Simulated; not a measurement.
# Ru8Te15Ca, r2SCAN: a self-consistent calculation at fixed positions

Program: an electronic-structure code (development build), plane waves with its own PAW datasets. The cell is a crystal's, with a point defect. It was generated, and needn't be a real material.

## Input

Lengths are in Å, energies in eV and positions fractional. Keys for the starting density, mixing and convergence are left out.

```yaml
crystal:
  lattice:
    - [10.573571, 0.099575, -0.046996]
    - [0.060258, 6.360777, 0.005728]
    - [-0.035631, 0.007177, 8.064438]
  atoms:
    - { symbol: Ru, position: [0.017775, 0.993734, 0.955365] }
    - { symbol: Ru, position: [0.983823, 0.961339, 0.487745] }
    - { symbol: Ru, position: [0.517051, 0.958948, 0.978904] }
    - { symbol: Ru, position: [0.498021, 0.942312, 0.492168] }
    - { symbol: Ru, position: [0.229233, 0.460017, 0.235898] }
    - { symbol: Ru, position: [0.242407, 0.527499, 0.751675] }
    - { symbol: Ru, position: [0.743873, 0.501223, 0.224146] }
    - { symbol: Ru, position: [0.754126, 0.547625, 0.766054] }
    - { symbol: Te, position: [0.097942, 0.390534, 0.984321] }
    - { symbol: Te, position: [0.110413, 0.36725, 0.513626] }
    - { symbol: Te, position: [0.600443, 0.367784, 0.014702] }
    - { symbol: Ca, position: [0.602087, 0.419975, 0.525832] }
    - { symbol: Te, position: [0.370135, 0.674486, 0.994851] }
    - { symbol: Te, position: [0.377679, 0.645069, 0.511535] }
    - { symbol: Te, position: [0.890057, 0.643453, 0.992901] }
    - { symbol: Te, position: [0.888204, 0.62723, 0.475957] }
    - { symbol: Te, position: [0.352296, 0.135715, 0.287742] }
    - { symbol: Te, position: [0.359128, 0.109923, 0.750692] }
    - { symbol: Te, position: [0.882109, 0.133564, 0.201947] }
    - { symbol: Te, position: [0.878023, 0.13872, 0.744732] }
    - { symbol: Te, position: [0.148279, 0.856079, 0.196877] }
    - { symbol: Te, position: [0.152076, 0.867207, 0.729385] }
    - { symbol: Te, position: [0.659321, 0.879151, 0.216985] }
    - { symbol: Te, position: [0.629501, 0.847327, 0.72627] }
kpoints:
  mp_grid: { grid: [2, 3, 3], shift: [0.5, 0.5, 0.5] }
magnetization:
  spin_polarized: false
scf:
  occupations: { method: fermi_dirac }
  lower_state_search: "off"
hamiltonian:
  pseudopotentials: { kind: paw }
  xc: r2scan
basis:
  ecutwfc: 500
```

## Result

- Free energy: -153868.8968 eV per cell, -6411.2040 eV per atom (its zero depends on the PAW datasets)
- Energy extrapolated to zero smearing: -153868.7206 eV per cell
- Valence electrons: 378
- k-points at the start of the run: 9
- Spin: not polarised

Electrons near each atom are the smooth valence density's integral over a sphere (radii in Å: Ru 1.40, Te 1.40, Ca 1.40). The spheres may overlap, only waves up to 11 Å⁻¹ are summed, and the values aren't ionic charges.

| Atom | Electrons |
|---|---|
| Ru 1 | 15.70 |
| Ru 2 | 15.30 |
| Ru 3 | 15.54 |
| Ru 4 | 15.60 |
| Ru 5 | 15.38 |
| Ru 6 | 15.64 |
| Ru 7 | 15.46 |
| Ru 8 | 15.56 |
| Te 9 | 14.34 |
| Te 10 | 14.19 |
| Te 11 | 14.20 |
| Ca 12 | 8.60 |
| Te 13 | 14.29 |
| Te 14 | 14.50 |
| Te 15 | 14.34 |
| Te 16 | 14.29 |
| Te 17 | 14.24 |
| Te 18 | 14.20 |
| Te 19 | 14.18 |
| Te 20 | 14.28 |
| Te 21 | 14.23 |
| Te 22 | 14.49 |
| Te 23 | 14.27 |
| Te 24 | 14.57 |

Long-wave Fourier components of the smooth valence density, as its integral over the cell times exp(-iG·r), in electrons:

| h k l | d, Å | Re | Im |
|---|---|---|---|
| 1 0 0 | 10.572 | 11.3 | -8.47 |
| 0 0 1 | 8.064 | 14.8 | 9.03 |
| 1 0 -1 | 6.439 | -2.48 | 9.60 |
| 1 0 1 | 6.384 | 7.90 | 7.14 |
| 0 1 0 | 6.360 | 3.49 | 28.5 |
| 1 1 0 | 5.496 | -12.1 | -13.6 |
| 1 -1 0 | 5.405 | -0.68 | 11.0 |
| 2 0 0 | 5.286 | -2.08 | 0.46 |
| 0 1 1 | 4.998 | -12.6 | -0.90 |
| 0 1 -1 | 4.989 | 8.35 | -7.28 |
| 1 1 -1 | 4.548 | 3.70 | -4.01 |
| 1 1 1 | 4.535 | 18.6 | 4.63 |
| 1 -1 -1 | 4.503 | -2.57 | -1.81 |
| 1 -1 1 | 4.477 | -11.3 | -6.96 |

This state isn't known to be the ground state.
